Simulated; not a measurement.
# Cs2Re2O6, PBE +U: a self-consistent calculation at fixed positions

Program: an electronic-structure code (development build), plane waves with its own PAW datasets. The cell is a known structure type with other elements put in, at an estimated volume. It was generated, and needn't be a real material.

## Input

Lengths are in Å, energies in eV and positions fractional. Keys for the starting density, mixing and convergence are left out.

```yaml
crystal:
  lattice:
    - [-3.99098, -2.908839, 2.930324]
    - [-3.99098, 2.908839, -2.930324]
    - [0.0, 2.908839, 2.930324]
  atoms:
    - { symbol: Cs, position: [0.01368, 0.98632, 0.02736], spin: 0.0 }
    - { symbol: Cs, position: [0.51368, 0.48632, 0.02736], spin: 0.0 }
    - { symbol: Re, position: [0.00285, 0.49715, 0.5057], spin: 2.0 }
    - { symbol: Re, position: [0.50285, 0.99715, 0.5057], spin: -2.0 }
    - { symbol: O, position: [0.27435, 0.72565, 0.5487], spin: 0.0 }
    - { symbol: O, position: [0.77435, 0.22565, 0.5487], spin: 0.0 }
    - { symbol: O, position: [0.27905, 0.22095, 0.5403], spin: 0.0 }
    - { symbol: O, position: [0.77905, 0.72095, 0.5403], spin: 0.0 }
    - { symbol: O, position: [0.02015, 0.47985, 0.0581], spin: 0.0 }
    - { symbol: O, position: [0.52015, 0.97985, 0.0581], spin: 0.0 }
kpoints:
  mp_grid: { grid: [3, 3, 4], shift: [0.0, 0.0, 0.0] }
magnetization:
  spin_polarized: true
  magnetic_field: 96.1
scf:
  occupations: { method: tetrahedron }
hamiltonian:
  pseudopotentials: { kind: paw }
  xc: pbe
  hubbard:
    projectors: all-electron-ortho-atomic
    sites: [{ species: Re, l: d, u_eff: 2.43 }]
basis:
  ecutwfc: 420
```

## Result

- Free energy: -36474.9571 eV per cell, -3647.4957 eV per atom (its zero depends on the PAW datasets)
- Valence electrons: 84
- k-points at the start of the run: 14
- Spin: collinear
- Total spin moment of the cell: about 0.1 μB

Electrons near each atom are the smooth valence density's integral over a sphere (radii in Å: Cs 1.40, Re 1.40, O 0.95). The spheres may overlap, only waves up to 11 Å⁻¹ are summed, and the values aren't ionic charges. The spin moments are the program's own, from other spheres that don't overlap.

| Atom | Electrons | Spin moment, μB |
|---|---|---|
| Cs 1 | 6.85 | 0.00 |
| Cs 2 | 6.85 | 0.00 |
| Re 3 | 14.13 | 0.65 |
| Re 4 | 14.13 | -0.63 |
| O 5 | 5.71 | 0.00 |
| O 6 | 5.71 | 0.00 |
| O 7 | 5.72 | -0.08 |
| O 8 | 5.73 | 0.09 |
| O 9 | 5.72 | 0.01 |
| O 10 | 5.72 | -0.01 |

Long-wave Fourier components of the smooth valence density, as its integral over the cell times exp(-iG·r), in electrons:

| h k l | d, Å | Re | Im |
|---|---|---|---|
| 0 0 1 | 4.129 | -21.3 | 1.00 |
| 1 -1 0 | 4.129 | -21.2 | 0.99 |
| 1 1 0 | 3.991 | -20.9 | 0.00 |
| 1 -1 1 | 2.930 | 13.9 | 2.25 |
| 1 -1 -1 | 2.909 | 12.6 | -0.01 |
| 0 2 0 | 2.869 | 12.7 | -2.14 |
| 1 1 1 | 2.869 | 12.7 | 2.14 |
| 1 1 -1 | 2.869 | 12.7 | -2.14 |
| 2 0 0 | 2.869 | 12.7 | 2.14 |
| 0 2 -1 | 2.362 | 8.79 | 13.1 |
| 2 0 1 | 2.362 | 8.79 | -13.1 |
| 0 2 1 | 2.351 | 12.8 | 0.00 |
| 2 0 -1 | 2.351 | 12.8 | 0.00 |
| 0 0 2 | 2.064 | 26.4 | -12.1 |

This state isn't known to be the ground state.
